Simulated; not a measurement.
# O4Ag4Rb4, PBE: a self-consistent calculation at fixed positions

Program: an electronic-structure code (development build), plane waves with its own PAW datasets. The cell is strained, with displaced atoms. It was generated, and needn't be a real material.

## Input

Lengths are in Å, energies in eV and positions fractional. Keys for the starting density, mixing and convergence are left out.

```yaml
crystal:
  lattice:
    - [-0.078675, 0.057606, 5.80032]
    - [5.095095, -5.244693, 2.781502]
    - [4.913229, 4.984152, -2.918504]
  atoms:
    - { symbol: O, position: [0.256232, 0.787887, 0.802292] }
    - { symbol: O, position: [0.990725, 0.775527, 0.212254] }
    - { symbol: O, position: [0.239137, 0.213748, 0.22733] }
    - { symbol: O, position: [0.53929, 0.212672, 0.782153] }
    - { symbol: Ag, position: [0.096597, 0.488666, 0.202821] }
    - { symbol: Ag, position: [0.390624, 0.199752, 0.504919] }
    - { symbol: Ag, position: [0.378405, 0.491457, 0.781357] }
    - { symbol: Ag, position: [0.099086, 0.781495, 0.487953] }
    - { symbol: Rb, position: [0.735832, 0.196103, 0.176246] }
    - { symbol: Rb, position: [0.045583, 0.189782, 0.803984] }
    - { symbol: Rb, position: [0.742327, 0.814219, 0.798045] }
    - { symbol: Rb, position: [0.416807, 0.814382, 0.185695] }
kpoints:
  mp_grid: { grid: [4, 3, 3], shift: [0.0, 0.0, 0.5] }
magnetization:
  spin_polarized: false
scf:
  occupations: { method: fermi_dirac }
  lower_state_search: "off"
hamiltonian:
  pseudopotentials: { kind: paw }
  xc: pbe
basis:
  ecutwfc: 420
```

## Result

- Free energy: -45700.1305 eV per cell, -3808.3442 eV per atom (its zero depends on the PAW datasets)
- Energy extrapolated to zero smearing: -45700.1303 eV per cell
- Valence electrons: 136
- k-points at the start of the run: 19
- Spin: not polarised

Electrons near each atom are the smooth valence density's integral over a sphere (radii in Å: O 0.95, Ag 1.40, Rb 1.40). The spheres may overlap, only waves up to 11 Å⁻¹ are summed, and the values aren't ionic charges.

| Atom | Electrons |
|---|---|
| O 1 | 5.52 |
| O 2 | 5.61 |
| O 3 | 5.63 |
| O 4 | 5.63 |
| Ag 5 | 18.17 |
| Ag 6 | 18.46 |
| Ag 7 | 18.11 |
| Ag 8 | 18.25 |
| Rb 9 | 7.48 |
| Rb 10 | 7.48 |
| Rb 11 | 7.48 |
| Rb 12 | 7.50 |

Long-wave Fourier components of the smooth valence density, as the integral over the cell of the density times exp(-iG·r), in electrons:

| h k l | d, Å | Re | Im |
|---|---|---|---|
| 0 1 0 | 7.354 | -9.72 | -1.79 |
| 0 0 1 | 6.989 | -9.92 | 0.09 |
| 0 1 -1 | 5.137 | -13.2 | -0.72 |
| 1 0 0 | 5.090 | 2.27 | -42.0 |
| 1 0 -1 | 5.074 | 1.84 | 41.2 |
| 1 1 -1 | 5.010 | 5.34 | -37.7 |
| 0 1 1 | 4.998 | -9.97 | -0.06 |
| 1 1 0 | 4.959 | -2.79 | 39.8 |
| 1 -1 0 | 3.689 | -3.57 | -8.39 |
| 0 2 0 | 3.677 | -29.8 | 0.76 |
| 1 -1 -1 | 3.656 | 0.42 | 7.29 |
| 1 2 -1 | 3.585 | 0.55 | -9.70 |
| 1 0 1 | 3.551 | -0.22 | -10.3 |
| 1 2 0 | 3.542 | 0.05 | 8.41 |

This state isn't known to be the ground state.
